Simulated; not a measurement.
# As2V2CoO8, PBEsol: a self-consistent calculation at fixed positions

Program: an electronic-structure code (development build), plane waves with its own PAW datasets. The cell is a known structure type with other elements put in, at an estimated volume. It was generated, and needn't be a real material.

## Input

Lengths are in Å, energies in eV and positions fractional. Keys for the starting density, mixing and convergence are left out.

```yaml
crystal:
  lattice:
    - [4.98819576, 0.0, 0.0]
    - [0.37295841, 6.54790759, 0.0]
    - [-1.95397789, -1.68233049, 4.5109767]
  atoms:
    - { symbol: As, position: [0.8647, 0.2761, 0.138] }
    - { symbol: As, position: [0.1353, 0.7239, 0.862] }
    - { symbol: V, position: [0.2303, 0.1857, 0.7357] }
    - { symbol: V, position: [0.7697, 0.8143, 0.2643] }
    - { symbol: Co, position: [0.5, 0.5, 0.5] }
    - { symbol: O, position: [0.6336, 0.1554, 0.7986] }
    - { symbol: O, position: [0.3664, 0.8446, 0.2014] }
    - { symbol: O, position: [0.1838, 0.3332, 0.129] }
    - { symbol: O, position: [0.8162, 0.6668, 0.871] }
    - { symbol: O, position: [0.733, 0.5045, 0.2921] }
    - { symbol: O, position: [0.267, 0.4955, 0.7079] }
    - { symbol: O, position: [0.9082, 0.1212, 0.3429] }
    - { symbol: O, position: [0.0918, 0.8788, 0.6571] }
kpoints:
  mp_grid: { grid: [4, 3, 4], shift: [0.5, 0.0, 0.0] }
magnetization:
  spin_polarized: false
scf:
  occupations: { method: fermi_dirac, width: 0.0266 }
  lower_state_search: "off"
hamiltonian:
  pseudopotentials: { kind: paw }
  xc: pbesol
basis:
  ecutwfc: 420
```

## Result

- Free energy: -24969.6766 eV per cell, -1920.7444 eV per atom (its zero depends on the PAW datasets)
- Energy extrapolated to zero smearing: -24969.6545 eV per cell
- Valence electrons: 121
- k-points at the start of the run: 24
- Spin: not polarised

Electrons near each atom are the smooth valence density's integral over a sphere (radii in Å: As 1.40, V 1.40, Co 1.39, O 0.95). The spheres may overlap, only waves up to 11 Å⁻¹ are summed, and the values aren't ionic charges.

| Atom | Electrons |
|---|---|
| As 1 | 17.32 |
| As 2 | 17.32 |
| V 3 | 12.63 |
| V 4 | 12.63 |
| Co 5 | 17.31 |
| O 6 | 5.84 |
| O 7 | 5.84 |
| O 8 | 5.82 |
| O 9 | 5.82 |
| O 10 | 5.87 |
| O 11 | 5.87 |
| O 12 | 5.87 |
| O 13 | 5.87 |

Long-wave Fourier components of the smooth valence density, as its integral over the cell times exp(-iG·r), in electrons:

| h k l | d, Å | Re | Im |
|---|---|---|---|
| 0 1 0 | 6.135 | -13.4 | 0.00 |
| 1 0 0 | 4.606 | 8.59 | 0.00 |
| 0 0 1 | 4.511 | 0.82 | 0.00 |
| 0 1 -1 | 4.452 | 11.2 | 0.00 |
| 1 0 -1 | 4.094 | -12.9 | 0.00 |
| 1 1 -1 | 3.866 | 8.26 | 0.00 |
| 1 -1 0 | 3.841 | 12.9 | 0.00 |
| 1 1 0 | 3.544 | 14.4 | 0.00 |
| 0 1 1 | 3.147 | 4.37 | 0.00 |
| 0 2 -1 | 3.087 | -53.1 | 0.00 |
| 1 -1 -1 | 3.078 | -43.4 | 0.00 |
| 0 2 0 | 3.068 | -16.2 | 0.00 |
| 1 2 -1 | 2.803 | 17.7 | 0.00 |
| 1 -1 1 | 2.792 | -7.43 | 0.00 |

This state isn't known to be the ground state.
